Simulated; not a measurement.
# C2H4Cl2F2, r2SCAN: a self-consistent calculation at fixed positions

Program: an electronic-structure code (development build), plane waves with its own PAW datasets. The cell is a slab in vacuum. It was generated, and needn't be a real material.

## Input

Lengths are in Å, energies in eV and positions fractional. Keys for the starting density, mixing and convergence are left out.

```yaml
crystal:
  lattice:
    - [4.891401, 0.0, 0.0]
    - [-0.046237, -4.084165, 0.0]
    - [0.0, 0.0, 23.47873303]
  atoms:
    - { symbol: C, position: [0.075517, 0.824439, 0.55278976] }
    - { symbol: C, position: [0.525673, 0.363546, 0.44972051] }
    - { symbol: H, position: [0.026646, 0.582925, 0.53912555] }
    - { symbol: H, position: [0.569715, 0.09892, 0.46029741] }
    - { symbol: H, position: [0.247759, 0.861007, 0.57232477] }
    - { symbol: H, position: [0.327291, 0.386879, 0.43123986] }
    - { symbol: Cl, position: [0.81915, 0.961753, 0.596879] }
    - { symbol: Cl, position: [0.776425, 0.501815, 0.403121] }
    - { symbol: F, position: [0.037355, 0.036784, 0.50550418] }
    - { symbol: F, position: [0.525276, 0.498879, 0.49548438] }
kpoints:
  mp_grid: { grid: [4, 5, 1], shift: [0.0, 0.5, 0.0] }
magnetization:
  spin_polarized: false
scf:
  occupations: { method: fermi_dirac }
hamiltonian:
  pseudopotentials: { kind: paw }
  xc: r2scan
basis:
  ecutwfc: 500
```

## Result

- Free energy: -4353.0858 eV per cell, -435.3086 eV per atom (its zero depends on the PAW datasets)
- Energy extrapolated to zero smearing: -4353.0858 eV per cell
- Valence electrons: 40
- k-points at the start of the run: 11
- Spin: not polarised

Electrons near each atom are the smooth valence density's integral over a sphere (radii in Å: C 1.06, H 0.66, Cl 1.28, F 0.96). The spheres may overlap, only waves up to 11 Å⁻¹ are summed, and the values aren't ionic charges.

| Atom | Electrons |
|---|---|
| C 1 | 4.81 |
| C 2 | 5.57 |
| H 3 | 0.92 |
| H 4 | 0.85 |
| H 5 | 1.06 |
| H 6 | 0.93 |
| Cl 7 | 6.43 |
| Cl 8 | 6.42 |
| F 9 | 6.81 |
| F 10 | 7.07 |

Long-wave Fourier components of the smooth valence density, as its integral over the cell times exp(-iG·r), in electrons:

| h k l | d, Å | Re | Im |
|---|---|---|---|
| 0 0 1 | 23.479 | -36.5 | 0.09 |
| 0 0 2 | 11.739 | 27.4 | -0.15 |
| 0 0 3 | 7.826 | -16.1 | 0.17 |
| 0 0 4 | 5.870 | 6.54 | -0.14 |
| 1 0 0 | 4.891 | 2.49 | 7.56 |
| 1 0 1 | 4.788 | -0.82 | -2.20 |
| 1 0 -1 | 4.788 | -3.03 | -9.43 |
| 0 0 5 | 4.696 | -1.22 | 0.09 |
| 1 0 2 | 4.515 | -1.48 | -5.04 |
| 1 0 -2 | 4.515 | 2.47 | 7.90 |
| 1 0 3 | 4.148 | 3.58 | 11.6 |
| 1 0 -3 | 4.148 | -1.32 | -4.59 |
| 0 1 0 | 4.084 | -0.95 | 0.13 |
| 0 1 1 | 4.024 | -1.87 | 6.91 |

This state isn't known to be the ground state.
